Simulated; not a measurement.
# Cl4Mg2Sr4, LC-ωPBE: a self-consistent calculation at fixed positions

Program: an electronic-structure code (development build), plane waves with its own PAW datasets. The cell is a known structure type with other elements put in, at an estimated volume. It was generated, and needn't be a real material.

## Input

Lengths are in Å, energies in eV and positions fractional. Keys for the starting density, mixing and convergence are left out.

```yaml
crystal:
  lattice:
    - [5.375552, 3.135913, 0.0]
    - [5.375552, -3.135913, 0.0]
    - [1.980766, 0.0, -8.464998]
  atoms:
    - { symbol: Cl, position: [0.27382, 0.99836, 0.99744] }
    - { symbol: Cl, position: [0.00164, 0.72618, 0.50256] }
    - { symbol: Cl, position: [0.72618, 0.00164, 0.00256] }
    - { symbol: Cl, position: [0.99836, 0.27382, 0.49744] }
    - { symbol: Mg, position: [0.1312, 0.8688, 0.75] }
    - { symbol: Mg, position: [0.8688, 0.1312, 0.25] }
    - { symbol: Sr, position: [0.49302, 0.21062, 0.64778] }
    - { symbol: Sr, position: [0.78938, 0.50698, 0.85222] }
    - { symbol: Sr, position: [0.50698, 0.78938, 0.35222] }
    - { symbol: Sr, position: [0.21062, 0.49302, 0.14778] }
kpoints:
  mp_grid: { grid: [2, 2, 2], shift: [0, 0, 0] }
magnetization:
  spin_polarized: false
scf:
  occupations: { method: fermi_dirac }
hamiltonian:
  pseudopotentials: { kind: paw }
  xc: lc_wpbe
basis:
  ecutwfc: 420
```

## Result

The hybrid ran on the mesh above. Its free energy and density were then corrected to a 4×4×2 mesh, by adding the change that a PBE run showed between the two meshes.

- Free energy: -22361.7460 eV per cell, -2236.1746 eV per atom (its zero depends on the PAW datasets)
- Valence electrons: 88
- k-points at the start of the run: 6
- Spin: not polarised

Electrons near each atom are the smooth valence density's integral over a sphere (radii in Å: Cl 1.28, Mg 1.40, Sr 1.40). The spheres may overlap, only waves up to 11 Å⁻¹ are summed, and the values aren't ionic charges.

| Atom | Electrons |
|---|---|
| Cl 1 | 6.25 |
| Cl 2 | 6.25 |
| Cl 3 | 6.25 |
| Cl 4 | 6.25 |
| Mg 5 | 8.77 |
| Mg 6 | 8.77 |
| Sr 7 | 7.94 |
| Sr 8 | 7.94 |
| Sr 9 | 7.94 |
| Sr 10 | 7.94 |

Long-wave Fourier components of the smooth valence density, as its integral over the cell times exp(-iG·r), in electrons:

| h k l | d, Å | Re | Im |
|---|---|---|---|
| 0 1 0 | 5.380 | 9.97 | 0.00 |
| 1 0 0 | 5.380 | 9.97 | 0.00 |
| 1 1 0 | 5.234 | 5.50 | 0.00 |
| 0 1 1 | 4.802 | -1.07 | 0.00 |
| 1 0 1 | 4.802 | 1.07 | 0.00 |
| 0 1 -1 | 4.317 | 4.99 | 0.00 |
| 1 0 -1 | 4.317 | -4.99 | 0.00 |
| 0 0 2 | 4.232 | -3.38 | 0.00 |
| 1 1 2 | 3.733 | 4.76 | 0.00 |
| 0 1 2 | 3.534 | -10.4 | 0.00 |
| 1 0 2 | 3.534 | -10.4 | 0.00 |
| 1 0 -2 | 3.152 | 8.11 | 0.00 |
| 0 1 -2 | 3.152 | 8.11 | 0.00 |
| 1 -1 0 | 3.136 | -8.03 | 0.00 |

This state isn't known to be the ground state.
